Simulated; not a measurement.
# TiOHo3, HSE06: a self-consistent calculation at fixed positions

Program: an electronic-structure code (development build), plane waves with its own PAW datasets. The cell is a known structure type with other elements put in, at an estimated volume. It was generated, and needn't be a real material.

## Input

Lengths are in Å, energies in eV and positions fractional. Keys for the starting density, mixing and convergence are left out.

```yaml
crystal:
  lattice:
    - [4.756739, 0.0, 0.0]
    - [0.0, 4.756739, 0.0]
    - [0.0, 0.0, 4.756739]
  atoms:
    - { symbol: Ti, position: [0.0, 0.0, 0.0], spin: 1.0 }
    - { symbol: O, position: [0.5, 0.5, 0.5] }
    - { symbol: Ho, position: [0.0, 0.5, 0.5], spin: 4.0 }
    - { symbol: Ho, position: [0.5, 0.0, 0.5], spin: 4.0 }
    - { symbol: Ho, position: [0.5, 0.5, 0.0], spin: 4.0 }
kpoints:
  mp_grid: { grid: [4, 4, 4], shift: [0, 0, 0] }
magnetization:
  spin_polarized: true
scf:
  occupations: { method: fermi_dirac }
hamiltonian:
  pseudopotentials: { kind: paw }
  xc: hse06
basis:
  ecutwfc: 420
```

## Result

- Free energy: -37028.7634 eV per cell, -7405.7527 eV per atom (its zero depends on the PAW datasets)
- Energy extrapolated to zero smearing: -37028.7196 eV per cell
- Valence electrons: 81
- k-points at the start of the run: 10
- Spin: collinear
- Total spin moment of the cell: about 15.7 μB

Electrons near each atom are the smooth valence density's integral over a sphere (radii in Å: Ti 1.40, O 0.95, Ho 1.40). The spheres may overlap, only waves up to 11 Å⁻¹ are summed, and the values aren't ionic charges. The spin moments are the program's own, from other spheres that don't overlap.

| Atom | Electrons | Spin moment, μB |
|---|---|---|
| Ti 1 | 10.60 | 1.80 |
| O 2 | 5.76 | -0.01 |
| Ho 3 | 18.85 | 4.09 |
| Ho 4 | 18.85 | 4.09 |
| Ho 5 | 18.85 | 4.09 |

Long-wave Fourier components of the smooth valence density, as its integral over the cell times exp(-iG·r), in electrons:

| h k l | d, Å | Re | Im |
|---|---|---|---|
| 0 0 1 | 4.757 | -12.7 | 0.00 |
| 0 1 0 | 4.757 | -12.7 | 0.00 |
| 1 0 0 | 4.757 | -12.7 | 0.00 |
| 0 1 1 | 3.364 | -1.85 | 0.00 |
| 0 1 -1 | 3.364 | -1.85 | 0.00 |
| 1 0 1 | 3.364 | -1.85 | 0.00 |
| 1 0 -1 | 3.364 | -1.85 | 0.00 |
| 1 1 0 | 3.364 | -1.85 | 0.00 |
| 1 -1 0 | 3.364 | -1.85 | 0.00 |
| 1 1 1 | 2.746 | 39.9 | 0.00 |
| 1 1 -1 | 2.746 | 39.9 | 0.00 |
| 1 -1 1 | 2.746 | 39.9 | 0.00 |
| 1 -1 -1 | 2.746 | 39.9 | 0.00 |
| 0 0 2 | 2.378 | 43.0 | 0.00 |

This state isn't known to be the ground state. A hybrid can settle in a wrong state on a partly filled d or f shell, so these values are doubtful.
